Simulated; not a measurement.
# Ba2Cl6Cs2, revPBE0: a self-consistent calculation at fixed positions

Program: an electronic-structure code (development build), plane waves with its own PAW datasets. The cell is a known structure type with other elements put in, at an estimated volume. It was generated, and needn't be a real material.

## Input

Lengths are in Å, energies in eV and positions fractional. Keys for the starting density, mixing and convergence are left out.

```yaml
crystal:
  lattice:
    - [3.859081, 6.684122, 0.0]
    - [-3.859081, 6.684122, 0.0]
    - [0.0, 0.0, 6.604711]
  atoms:
    - { symbol: Ba, position: [0.0, 0.0, 0.0] }
    - { symbol: Ba, position: [0.0, 0.0, 0.5] }
    - { symbol: Cl, position: [0.153, 0.153, 0.25] }
    - { symbol: Cl, position: [0.847, 0.306, 0.75] }
    - { symbol: Cl, position: [0.694, 0.153, 0.25] }
    - { symbol: Cl, position: [0.847, 0.847, 0.75] }
    - { symbol: Cl, position: [0.153, 0.694, 0.25] }
    - { symbol: Cl, position: [0.306, 0.847, 0.75] }
    - { symbol: Cs, position: [0.3333, 0.3334, 0.75] }
    - { symbol: Cs, position: [0.6666, 0.6667, 0.25] }
kpoints:
  mp_grid: { grid: [2, 2, 2], shift: [0, 0, 0] }
magnetization:
  spin_polarized: false
scf:
  occupations: { method: fermi_dirac }
hamiltonian:
  pseudopotentials: { kind: paw }
  xc: revpbe0
basis:
  ecutwfc: 420
```

## Result

The hybrid ran on the mesh above. Its free energy and density were then corrected to a 3×3×3 mesh, by adding the change that a revPBE run showed between the two meshes.

- Free energy: -29787.9387 eV per cell, -2978.7939 eV per atom (its zero depends on the PAW datasets)
- Valence electrons: 80
- k-points at the start of the run: 6
- Spin: not polarised

Electrons near each atom are the smooth valence density's integral over a sphere (radii in Å: Ba 1.40, Cl 1.28, Cs 1.40). The spheres may overlap, only waves up to 11 Å⁻¹ are summed, and the values aren't ionic charges.

| Atom | Electrons |
|---|---|
| Ba 1 | 7.76 |
| Ba 2 | 7.76 |
| Cl 3 | 6.39 |
| Cl 4 | 6.39 |
| Cl 5 | 6.39 |
| Cl 6 | 6.39 |
| Cl 7 | 6.39 |
| Cl 8 | 6.39 |
| Cs 9 | 6.68 |
| Cs 10 | 6.68 |

Long-wave Fourier components of the smooth valence density, as its integral over the cell times exp(-iG·r), in electrons:

| h k l | d, Å | Re | Im |
|---|---|---|---|
| 0 1 0 | 6.684 | 18.6 | 0.00 |
| 1 0 0 | 6.684 | 18.6 | 0.00 |
| 1 1 0 | 6.684 | 18.6 | 0.00 |
| 0 1 1 | 4.698 | 1.77 | 0.00 |
| 0 1 -1 | 4.698 | -1.77 | 0.00 |
| 1 0 1 | 4.698 | 1.77 | 0.00 |
| 1 0 -1 | 4.698 | -1.77 | 0.00 |
| 1 1 1 | 4.698 | -1.77 | 0.00 |
| 1 1 -1 | 4.698 | 1.77 | 0.00 |
| 1 -1 0 | 3.859 | 10.3 | 0.01 |
| 1 2 0 | 3.859 | 10.3 | 0.00 |
| 2 1 0 | 3.859 | 10.3 | 0.00 |
| 0 2 0 | 3.342 | -7.17 | 0.00 |
| 2 0 0 | 3.342 | -7.17 | 0.00 |

This state isn't known to be the ground state.
